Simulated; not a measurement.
# Ir3Be, r2SCAN +U with spin-orbit coupling: a self-consistent calculation at fixed positions

Program: an electronic-structure code (development build), plane waves with its own PAW datasets. The cell is a known structure type with other elements put in, then strained and with its atoms displaced. It was generated, and needn't be a real material.

## Input

Lengths are in Å, energies in eV and positions fractional. Keys for the starting density, mixing and convergence are left out.

```yaml
crystal:
  lattice:
    - [3.716758, -0.072024, -0.000264]
    - [-0.072024, 3.677092, -0.038129]
    - [-0.000264, -0.038129, 3.771415]
  atoms:
    - { symbol: Ir, position: [0.007018, 0.4999, 0.483016], spin: 1, spin_axis: [0.99981, -0.01937, -7.0e-05] }
    - { symbol: Ir, position: [0.489445, 0.024087, 0.503249], spin: 1, spin_axis: [0.99981, -0.01937, -7.0e-05] }
    - { symbol: Ir, position: [0.489056, 0.517984, 0.012072], spin: 1, spin_axis: [0.99981, -0.01937, -7.0e-05] }
    - { symbol: Be, position: [0.010881, 0.009657, 0.99294] }
kpoints:
  mp_grid: { grid: [5, 5, 5], shift: [0.5, 0.0, 0.0] }
magnetization:
  noncollinear: true
  spin_orbit: true
scf:
  occupations: { method: fermi_dirac, width: 0.0183 }
hamiltonian:
  pseudopotentials: { kind: paw_fr }
  xc: r2scan
  hubbard:
    projectors: all-electron-ortho-atomic
    sites: [{ species: Ir, l: d, u_eff: 3.78 }]
basis:
  ecutwfc: 500
```

## Result

- Free energy: -35856.3806 eV per cell, -8964.0951 eV per atom (its zero depends on the PAW datasets)
- Energy extrapolated to zero smearing: -35856.3791 eV per cell
- Valence electrons: 53
- k-points at the start of the run: 125
- Spin: spinor wavefunctions
- Total spin moment of the cell: about (0.3, 0.0, 0.0) μB

Electrons near each atom are the smooth valence density's integral over a sphere (radii in Å: Ir 1.40, Be 1.31). The spheres may overlap, only waves up to 11 Å⁻¹ are summed, and the values aren't ionic charges. The spin moments are the program's own, under a smooth weight round each atom that overlaps its neighbours', so an atom can show some of a neighbour's spin and they needn't add up to the total.

| Atom | Electrons | Spin moment (x, y, z), μB |
|---|---|---|
| Ir 1 | 16.42 | 0.13, 0.00, 0.00 |
| Ir 2 | 16.41 | 0.11, -0.01, 0.00 |
| Ir 3 | 16.39 | 0.03, 0.00, 0.00 |
| Be 4 | 1.98 | 0.00, 0.00, 0.00 |

Eigenvalues of the Hubbard occupation matrices (spin and orbital together):

- Ir 1 5d: 0.71 0.73 0.73 0.75 0.79 0.81 0.88 0.90 0.91 0.94
- Ir 2 5d: 0.70 0.71 0.72 0.76 0.77 0.80 0.89 0.91 0.92 0.94
- Ir 3 5d: 0.71 0.71 0.74 0.75 0.79 0.80 0.91 0.92 0.92 0.93

Long-wave Fourier components of the smooth valence density, as its integral over the cell times exp(-iG·r), in electrons:

| h k l | d, Å | Re | Im |
|---|---|---|---|
| 0 0 1 | 3.771 | -11.1 | -1.91 |
| 1 0 0 | 3.715 | -11.0 | -2.21 |
| 0 1 0 | 3.674 | -11.0 | -0.51 |
| 1 -1 0 | 2.665 | -8.40 | 0.08 |
| 0 1 -1 | 2.659 | -8.42 | 0.50 |
| 1 0 -1 | 2.647 | -8.26 | 0.76 |
| 1 0 1 | 2.645 | -8.40 | -0.10 |
| 0 1 1 | 2.605 | -8.04 | 4.01 |
| 1 1 0 | 2.563 | -8.09 | 0.66 |
| 1 -1 1 | 2.191 | 19.9 | 2.42 |
| 1 -1 -1 | 2.162 | 19.2 | 2.20 |
| 1 1 -1 | 2.134 | 19.1 | -1.18 |
| 1 1 1 | 2.105 | 18.7 | -1.01 |
| 0 0 2 | 1.885 | 15.0 | 0.08 |

This state isn't known to be the ground state.
